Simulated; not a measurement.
# Se3Sn2K2, PBE: a self-consistent calculation at fixed positions

Program: an electronic-structure code (development build), plane waves with its own PAW datasets. The cell is a known structure type with other elements put in, then strained and with its atoms displaced. It was generated, and needn't be a real material.

## Input

Lengths are in Å, energies in eV and positions fractional. Keys for the starting density, mixing and convergence are left out.

```yaml
crystal:
  lattice:
    - [3.236573, 1.873413, 5.162303]
    - [-3.240463, 1.868683, 5.166463]
    - [-0.006042, -3.736734, 5.162438]
  atoms:
    - { symbol: Se, position: [0.983117, 0.042955, 0.487183] }
    - { symbol: Se, position: [0.500411, 0.023303, 0.972186] }
    - { symbol: Se, position: [0.018194, 0.459653, 0.024147] }
    - { symbol: Sn, position: [0.26748, 0.239161, 0.2308] }
    - { symbol: Sn, position: [0.770938, 0.754179, 0.771939] }
    - { symbol: K, position: [0.98127, 0.998121, 0.992506] }
    - { symbol: K, position: [0.507809, 0.490471, 0.487708] }
kpoints:
  mp_grid: { grid: [4, 4, 4], shift: [0.0, 0.0, 0.0] }
magnetization:
  spin_polarized: false
scf:
  occupations: { method: cold, width: 0.1475 }
  lower_state_search: "off"
hamiltonian:
  pseudopotentials: { kind: paw }
  xc: pbe
basis:
  ecutwfc: 420
```

## Result

- Free energy: -31525.1989 eV per cell, -4503.5998 eV per atom (its zero depends on the PAW datasets)
- Energy extrapolated to zero smearing: -31525.1989 eV per cell
- Valence electrons: 94
- k-points at the start of the run: 36
- Spin: not polarised

Electrons near each atom are the smooth valence density's integral over a sphere (radii in Å: Se 1.40, Sn 1.40, K 1.40). The spheres may overlap, only waves up to 11 Å⁻¹ are summed, and the values aren't ionic charges.

| Atom | Electrons |
|---|---|
| Se 1 | 15.67 |
| Se 2 | 15.86 |
| Se 3 | 15.87 |
| Sn 4 | 13.29 |
| Sn 5 | 12.90 |
| K 6 | 7.90 |
| K 7 | 7.89 |

Long-wave Fourier components of the smooth valence density, as its integral over the cell times exp(-iG·r), in electrons:

| h k l | d, Å | Re | Im |
|---|---|---|---|
| 1 0 0 | 5.276 | 14.0 | 1.11 |
| 0 1 0 | 5.273 | 14.8 | -9.67 |
| 0 0 1 | 5.272 | 16.6 | -1.04 |
| 1 1 1 | 5.164 | -45.9 | 2.01 |
| 0 1 1 | 4.546 | -20.9 | 2.62 |
| 1 1 0 | 4.544 | -21.2 | 1.03 |
| 1 0 1 | 4.538 | -21.2 | -4.25 |
| 1 0 -1 | 3.240 | 16.6 | -0.11 |
| 1 -1 0 | 3.239 | 16.5 | 4.16 |
| 0 1 -1 | 3.236 | 17.6 | -3.93 |
| 1 2 1 | 3.188 | 16.0 | 8.31 |
| 2 1 1 | 3.186 | 15.2 | -0.59 |
| 1 1 2 | 3.186 | 15.4 | -0.30 |
| 1 -1 -1 | 2.762 | -27.9 | 0.38 |

This state isn't known to be the ground state.
